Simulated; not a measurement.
# O6NLaBa2, PBE: a self-consistent calculation at fixed positions

Program: an electronic-structure code (development build), plane waves with its own PAW datasets. The cell is a known structure type with other elements put in, then strained and with its atoms displaced. It was generated, and needn't be a real material.

## Input

Lengths are in Å, energies in eV and positions fractional. Keys for the starting density, mixing and convergence are left out.

```yaml
crystal:
  lattice:
    - [3.056664, 3.037344, 4.316772]
    - [3.074575, -3.017132, 4.28978]
    - [3.125506, 2.999065, -4.301284]
  atoms:
    - { symbol: O, position: [0.261225, 0.596084, 0.281468] }
    - { symbol: O, position: [0.697365, 0.451032, 0.708759] }
    - { symbol: "N", position: [0.492744, 0.530266, 0.980935] }
    - { symbol: La, position: [0.015898, 0.472108, 0.461698] }
    - { symbol: Ba, position: [0.736277, 0.028707, 0.259668] }
    - { symbol: Ba, position: [0.239945, 0.03311, 0.780311] }
    - { symbol: O, position: [0.304023, 0.964531, 0.191616] }
    - { symbol: O, position: [0.237058, 0.535056, 0.778985] }
    - { symbol: O, position: [0.710189, 0.063848, 0.84317] }
    - { symbol: O, position: [0.765116, 0.479325, 0.227256] }
kpoints:
  mp_grid: { grid: [4, 4, 4], shift: [0.0, 0.0, 0.5] }
magnetization:
  spin_polarized: false
scf:
  occupations: { method: fermi_dirac }
  lower_state_search: "off"
hamiltonian:
  pseudopotentials: { kind: paw }
  xc: pbe
basis:
  ecutwfc: 420
```

## Result

- Free energy: -21934.4421 eV per cell, -2193.4442 eV per atom (its zero depends on the PAW datasets)
- Energy extrapolated to zero smearing: -21934.2782 eV per cell
- Valence electrons: 72
- k-points at the start of the run: 32
- Spin: not polarised

Electrons near each atom are the smooth valence density's integral over a sphere (radii in Å: O 0.95, N 1.02, La 1.40, Ba 1.40). The spheres may overlap, only waves up to 11 Å⁻¹ are summed, and the values aren't ionic charges.

| Atom | Electrons |
|---|---|
| O 1 | 5.43 |
| O 2 | 5.48 |
| N 3 | 4.11 |
| La 4 | 8.53 |
| Ba 5 | 7.36 |
| Ba 6 | 7.34 |
| O 7 | 5.53 |
| O 8 | 5.45 |
| O 9 | 5.41 |
| O 10 | 5.55 |

Long-wave Fourier components of the smooth valence density, as its integral over the cell times exp(-iG·r), in electrons:

| h k l | d, Å | Re | Im |
|---|---|---|---|
| 0 0 1 | 5.056 | 2.10 | -2.10 |
| 1 1 0 | 5.009 | 4.33 | -1.23 |
| 1 0 0 | 4.975 | -1.38 | -1.05 |
| 0 1 -1 | 4.933 | 3.51 | 1.11 |
| 0 1 0 | 4.344 | -8.79 | -1.64 |
| 1 0 1 | 4.319 | -8.11 | -2.30 |
| 1 1 -1 | 4.309 | 9.19 | -2.22 |
| 1 1 1 | 3.100 | 3.21 | 2.15 |
| 1 0 -1 | 3.080 | -7.34 | 1.44 |
| 0 1 -2 | 3.051 | -3.16 | -0.77 |
| 2 1 0 | 3.050 | -7.83 | 2.38 |
| 1 2 -1 | 3.039 | -8.31 | 1.08 |
| 1 -1 1 | 3.027 | 4.53 | 5.02 |
| 0 1 1 | 2.643 | 8.80 | -0.22 |

This state isn't known to be the ground state.
